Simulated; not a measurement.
# Mn2F4, HSE06: a self-consistent calculation at fixed positions

Program: an electronic-structure code (development build), plane waves with its own PAW datasets. The cell matches entry 9007535 of the Crystallography Open Database, at 1.012 times its volume per atom.

## Input

Lengths are in Å, energies in eV and positions fractional. Keys for the starting density, mixing and convergence are left out.

```yaml
crystal:
  lattice:
    - [4.893325, 0.0, 0.0]
    - [0.0, 4.893325, 0.0]
    - [0.0, 0.0, 3.323963]
  atoms:
    - { symbol: Mn, position: [0.0, 0.0, 0.0], spin: 4.5 }
    - { symbol: Mn, position: [0.5, 0.5, 0.5], spin: -4.5 }
    - { symbol: F, position: [0.3053, 0.3053, 0.0] }
    - { symbol: F, position: [0.1947, 0.8053, 0.5] }
    - { symbol: F, position: [0.6947, 0.6947, 0.0] }
    - { symbol: F, position: [0.8053, 0.1947, 0.5] }
kpoints:
  mp_grid: { grid: [2, 2, 3], shift: [0, 0, 0] }
magnetization:
  spin_polarized: true
scf:
  occupations: { method: cold, width: 0.0743 }
hamiltonian:
  pseudopotentials: { kind: paw }
  xc: hse06
basis:
  ecutwfc: 420
```

## Result

The hybrid ran on the mesh above. Its free energy and density were then corrected to a 4×4×5 mesh, by adding the change that a PBE run showed between the two meshes.

- Free energy: -11034.6172 eV per cell, -1839.1029 eV per atom (its zero depends on the PAW datasets)
- Valence electrons: 58
- k-points at the start of the run: 6
- Spin: collinear
- Total spin moment of the cell: about 0.0 μB

Electrons near each atom are the smooth valence density's integral over a sphere (radii in Å: Mn 1.40, F 0.96). The spheres may overlap, only waves up to 11 Å⁻¹ are summed, and the values aren't ionic charges. The spin moments are the program's own, from other spheres that don't overlap.

| Atom | Electrons | Spin moment, μB |
|---|---|---|
| Mn 1 | 14.02 | 4.28 |
| Mn 2 | 14.02 | -4.28 |
| F 3 | 6.77 | -0.03 |
| F 4 | 6.77 | 0.03 |
| F 5 | 6.77 | -0.03 |
| F 6 | 6.77 | 0.03 |

Long-wave Fourier components of the smooth valence density, as its integral over the cell times exp(-iG·r), in electrons:

| h k l | d, Å | Re | Im |
|---|---|---|---|
| 1 1 0 | 3.460 | 24.8 | 0.00 |
| 1 -1 0 | 3.460 | 24.8 | 0.00 |
| 0 1 1 | 2.750 | 12.4 | 0.00 |
| 0 1 -1 | 2.750 | 12.4 | 0.00 |
| 1 0 1 | 2.750 | 12.4 | 0.00 |
| 1 0 -1 | 2.750 | 12.4 | 0.00 |
| 0 2 0 | 2.447 | 3.35 | 0.00 |
| 2 0 0 | 2.447 | 3.35 | 0.00 |
| 1 1 1 | 2.397 | -16.9 | 0.00 |
| 1 1 -1 | 2.397 | -16.9 | 0.00 |
| 1 -1 1 | 2.397 | 16.9 | 0.00 |
| 1 -1 -1 | 2.397 | 16.9 | 0.00 |
| 1 2 0 | 2.188 | 10.6 | 0.00 |
| 1 -2 0 | 2.188 | -10.6 | 0.00 |

This state isn't known to be the ground state.
